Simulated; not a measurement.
# PtBr, PBE: a self-consistent calculation at fixed positions

Program: an electronic-structure code (development build), plane waves with its own PAW datasets. The cell is a known structure type with other elements put in, then strained and with its atoms displaced. It was generated, and needn't be a real material.

## Input

Lengths are in Å, energies in eV and positions fractional. Keys for the starting density, mixing and convergence are left out.

```yaml
crystal:
  lattice:
    - [0.049168, 2.831041, 2.815237]
    - [2.929983, -0.023594, 2.887999]
    - [3.006825, 2.980645, -0.100436]
  atoms:
    - { symbol: Pt, position: [0.981637, 0.018196, 0.999847] }
    - { symbol: Br, position: [0.540649, 0.500281, 0.487311] }
kpoints:
  mp_grid: { grid: [6, 5, 5], shift: [0.0, 0.5, 0.0] }
magnetization:
  spin_polarized: false
scf:
  occupations: { method: fermi_dirac }
  lower_state_search: "off"
hamiltonian:
  pseudopotentials: { kind: paw }
  xc: pbe
basis:
  ecutwfc: 420
```

## Result

- Free energy: -15304.6728 eV per cell, -7652.3364 eV per atom (its zero depends on the PAW datasets)
- Energy extrapolated to zero smearing: -15304.6378 eV per cell
- Valence electrons: 25
- k-points at the start of the run: 76
- Spin: not polarised

Electrons near each atom are the smooth valence density's integral over a sphere (radii in Å: Pt 1.40, Br 1.40). The spheres may overlap, only waves up to 11 Å⁻¹ are summed, and the values aren't ionic charges.

| Atom | Electrons |
|---|---|
| Pt 1 | 16.59 |
| Br 2 | 5.92 |

Long-wave Fourier components of the smooth valence density, as its integral over the cell times exp(-iG·r), in electrons:

| h k l | d, Å | Re | Im |
|---|---|---|---|
| 0 0 1 | 3.498 | 8.78 | -0.27 |
| 0 1 0 | 3.379 | 8.56 | -1.36 |
| 1 1 1 | 3.341 | 8.63 | 0.61 |
| 1 0 0 | 3.267 | 8.52 | 2.16 |
| 0 1 1 | 2.942 | 13.2 | -1.01 |
| 1 0 1 | 2.912 | 13.0 | 0.79 |
| 1 1 0 | 2.898 | 13.0 | -0.63 |
| 0 1 -1 | 2.118 | 8.08 | -0.90 |
| 1 1 2 | 2.115 | 8.09 | -0.07 |
| 1 0 -1 | 2.072 | 7.67 | 0.50 |
| 1 2 1 | 2.057 | 7.60 | -0.91 |
| 1 -1 0 | 2.027 | 7.20 | 1.31 |
| 2 1 1 | 1.996 | 7.05 | 0.46 |
| 1 0 2 | 1.809 | 4.93 | 0.63 |

This state isn't known to be the ground state.
